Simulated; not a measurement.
# W2Fe2O8, PBE +U: a self-consistent calculation at fixed positions

Program: an electronic-structure code (development build), plane waves with its own PAW datasets. The cell is a slab in vacuum. It was generated, and needn't be a real material.

## Input

Lengths are in Å, energies in eV and positions fractional. Keys for the starting density, mixing and convergence are left out.

```yaml
crystal:
  lattice:
    - [5.856692, 0.0, 0.0]
    - [-0.086594, 4.950836, 0.0]
    - [0.0, 0.0, 20.73636464]
  atoms:
    - { symbol: W, position: [0.180434, 0.248001, 0.40990792], spin: 1.0 }
    - { symbol: W, position: [0.812231, 0.758558, 0.41035757], spin: -1.0 }
    - { symbol: Fe, position: [0.317367, 0.737756, 0.52804407], spin: 4.0 }
    - { symbol: Fe, position: [0.668731, 0.245496, 0.52385573], spin: -4.0 }
    - { symbol: O, position: [0.11117, 0.59295, 0.4600386] }
    - { symbol: O, position: [0.120702, 0.899648, 0.59009209] }
    - { symbol: O, position: [0.895774, 0.405729, 0.58531986] }
    - { symbol: O, position: [0.888597, 0.086175, 0.45678749] }
    - { symbol: O, position: [0.396743, 0.097263, 0.46874274] }
    - { symbol: O, position: [0.393937, 0.411732, 0.58101052] }
    - { symbol: O, position: [0.584234, 0.897989, 0.57864969] }
    - { symbol: O, position: [0.598044, 0.593262, 0.46696098] }
kpoints:
  mp_grid: { grid: [3, 4, 1], shift: [0.5, 0.5, 0.0] }
magnetization:
  spin_polarized: true
scf:
  occupations: { method: methfessel_paxton, width: 0.0628 }
hamiltonian:
  pseudopotentials: { kind: paw }
  xc: pbe
  hubbard:
    projectors: all-electron-ortho-atomic
    sites: [{ species: Fe, l: d, u: 7.51, j: 0.82 }]
efield:
  axis: 3
  dipole_correction: true
basis:
  ecutwfc: 420
```

## Result

- Free energy: -34243.5246 eV per cell, -2853.6270 eV per atom (its zero depends on the PAW datasets)
- Energy extrapolated to zero smearing: -34243.5248 eV per cell
- Valence electrons: 108
- k-points at the start of the run: 6
- Spin: collinear
- Total spin moment of the cell: about 5.9 μB

Electrons near each atom are the smooth valence density's integral over a sphere (radii in Å: W 1.40, Fe 1.40, O 0.95). The spheres may overlap, only waves up to 11 Å⁻¹ are summed, and the values aren't ionic charges. The spin moments are the program's own, from other spheres that don't overlap.

| Atom | Electrons | Spin moment, μB |
|---|---|---|
| W 1 | 12.31 | 0.71 |
| W 2 | 12.42 | -0.60 |
| Fe 3 | 15.65 | 3.73 |
| Fe 4 | 15.47 | -3.21 |
| O 5 | 5.64 | 0.07 |
| O 6 | 5.27 | 1.17 |
| O 7 | 5.21 | 1.19 |
| O 8 | 5.69 | -0.02 |
| O 9 | 5.66 | 0.00 |
| O 10 | 5.34 | 0.99 |
| O 11 | 5.35 | 0.96 |
| O 12 | 5.66 | 0.08 |

Long-wave Fourier components of the smooth valence density, as the integral over the cell of the density times exp(-iG·r), in electrons:

| h k l | d, Å | Re | Im |
|---|---|---|---|
| 0 0 1 | 20.736 | -98.2 | -2.90 |
| 0 0 2 | 10.368 | 72.6 | 3.68 |
| 0 0 3 | 6.912 | -40.0 | -1.88 |
| 1 0 0 | 5.856 | -4.75 | -1.53 |
| 1 0 1 | 5.635 | 7.46 | -6.06 |
| 1 0 -1 | 5.635 | 5.06 | 8.59 |
| 0 0 4 | 5.184 | 10.3 | -1.21 |
| 1 0 2 | 5.099 | -12.1 | 12.1 |
| 1 0 -2 | 5.099 | -7.96 | -13.3 |
| 0 1 0 | 4.951 | -0.26 | 0.56 |
| 0 1 1 | 4.816 | -0.28 | -1.07 |
| 0 1 -1 | 4.816 | 1.03 | 0.25 |
| 1 0 3 | 4.468 | 16.4 | -15.4 |
| 1 0 -3 | 4.468 | 11.7 | 14.9 |

A later search on this cell and these settings reached a state 2.1 meV per atom lower, so the state above isn't the ground state.
